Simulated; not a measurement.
# Se2Lu2, r2SCAN: a self-consistent calculation at fixed positions

Program: an electronic-structure code (development build), plane waves with its own PAW datasets. The cell is strained, with displaced atoms. It was generated, and needn't be a real material.

## Input

Lengths are in Å, energies in eV and positions fractional. Keys for the starting density, mixing and convergence are left out.

```yaml
crystal:
  lattice:
    - [-2.767286, 5.680226, 2.58088]
    - [2.813408, -0.055389, 2.737779]
    - [2.828054, 2.905515, -0.070036]
  atoms:
    - { symbol: Se, position: [0.247109, 0.74765, 0.494734] }
    - { symbol: Se, position: [0.751378, 0.268206, 0.523048] }
    - { symbol: Lu, position: [0.996454, 0.963448, 0.016046] }
    - { symbol: Lu, position: [0.503084, 0.503081, 0.99703] }
kpoints:
  mp_grid: { grid: [3, 5, 5], shift: [0.5, 0.5, 0.0] }
magnetization:
  spin_polarized: false
scf:
  occupations: { method: methfessel_paxton, width: 0.2059 }
  lower_state_search: "off"
hamiltonian:
  pseudopotentials: { kind: paw }
  xc: r2scan
basis:
  ecutwfc: 500
```

## Result

- Free energy: -40450.4411 eV per cell, -10112.6103 eV per atom (its zero depends on the PAW datasets)
- Energy extrapolated to zero smearing: -40450.4408 eV per cell
- Valence electrons: 82
- k-points at the start of the run: 38
- Spin: not polarised

Electrons near each atom are the smooth valence density's integral over a sphere (radii in Å: Se 1.40, Lu 1.40). The spheres may overlap, only waves up to 11 Å⁻¹ are summed, and the values aren't ionic charges.

| Atom | Electrons |
|---|---|
| Se 1 | 15.30 |
| Se 2 | 15.35 |
| Lu 3 | 22.94 |
| Lu 4 | 22.92 |

Long-wave Fourier components of the smooth valence density, as its integral over the cell times exp(-iG·r), in electrons:

| h k l | d, Å | Re | Im |
|---|---|---|---|
| 1 0 0 | 6.334 | 0.39 | 0.95 |
| 1 0 1 | 3.516 | -2.52 | -1.33 |
| 0 1 1 | 3.386 | 3.44 | 2.00 |
| 0 1 0 | 3.364 | -2.00 | 4.64 |
| 0 0 1 | 3.309 | 13.1 | -0.19 |
| 1 -1 0 | 3.288 | 12.7 | -5.02 |
| 1 1 1 | 3.201 | 13.1 | 4.62 |
| 2 0 0 | 3.167 | 12.8 | -0.11 |
| 2 0 1 | 2.883 | 54.7 | -2.26 |
| 1 -1 -1 | 2.809 | 53.5 | 0.20 |
| 1 1 0 | 2.731 | 52.2 | 2.50 |
| 2 -1 0 | 2.613 | 0.49 | -2.56 |
| 1 0 -1 | 2.568 | 1.37 | 2.60 |
| 2 1 1 | 2.518 | -3.68 | 3.58 |

This state isn't known to be the ground state.
